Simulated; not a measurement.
# SnLiPd2, a composed functional: a self-consistent calculation at fixed positions

Program: an electronic-structure code (development build), plane waves with its own PAW datasets. The cell matches entry 1538716 of the Crystallography Open Database, at 1.009 times its volume per atom.

## Input

Lengths are in Å, energies in eV and positions fractional. Keys for the starting density, mixing and convergence are left out.

```yaml
crystal:
  lattice:
    - [0.0, 3.141703, 3.141703]
    - [3.141703, 0.0, 3.141703]
    - [3.141703, 3.141703, 0.0]
  atoms:
    - { symbol: Sn, position: [0.0, 0.0, 0.0] }
    - { symbol: Li, position: [0.5, 0.5, 0.5] }
    - { symbol: Pd, position: [0.25, 0.25, 0.25] }
    - { symbol: Pd, position: [0.75, 0.75, 0.75] }
kpoints:
  mp_grid: { grid: [3, 3, 3], shift: [0, 0, 0] }
magnetization:
  spin_polarized: false
scf:
  occupations: { method: fermi_dirac }
hamiltonian:
  pseudopotentials: { kind: paw }
  xc:
    exchange: pbe
    correlation: pbe
    exx: [{ coeff: 0.323, omega: 0.54 }, { coeff: 0.128 }]
basis:
  ecutwfc: 420
```

## Result

The hybrid ran on the mesh above. Its free energy and density were then corrected to a 5×5×5 mesh, by adding the change that a PBE run showed between the two meshes.

- Free energy: -20188.5175 eV per cell, -5047.1294 eV per atom (its zero depends on the PAW datasets)
- Valence electrons: 53
- k-points at the start of the run: 4
- Spin: not polarised

Electrons near each atom are the smooth valence density's integral over a sphere (radii in Å: Sn 1.40, Li 1.40, Pd 1.40). The spheres may overlap, only waves up to 11 Å⁻¹ are summed, and the values aren't ionic charges.

| Atom | Electrons |
|---|---|
| Sn 1 | 12.39 |
| Li 2 | 2.97 |
| Pd 3 | 17.40 |
| Pd 4 | 17.40 |

Long-wave Fourier components of the smooth valence density, as its integral over the cell times exp(-iG·r), in electrons:

| h k l | d, Å | Re | Im |
|---|---|---|---|
| 0 0 1 | 3.628 | 7.31 | 0.00 |
| 0 1 0 | 3.628 | 7.31 | 0.00 |
| 1 0 0 | 3.628 | 7.31 | 0.00 |
| 1 1 1 | 3.628 | 7.31 | 0.00 |
| 0 1 1 | 3.142 | -13.9 | 0.00 |
| 1 0 1 | 3.142 | -13.9 | 0.00 |
| 1 1 0 | 3.142 | -13.9 | 0.00 |
| 0 1 -1 | 2.221 | 24.7 | 0.00 |
| 1 0 -1 | 2.221 | 24.7 | 0.00 |
| 1 1 2 | 2.221 | 24.7 | 0.00 |
| 1 2 1 | 2.221 | 24.7 | 0.00 |
| 1 -1 0 | 2.221 | 24.7 | 0.00 |
| 2 1 1 | 2.221 | 24.7 | 0.00 |
| 0 1 2 | 1.895 | 3.39 | 0.00 |

This state isn't known to be the ground state.
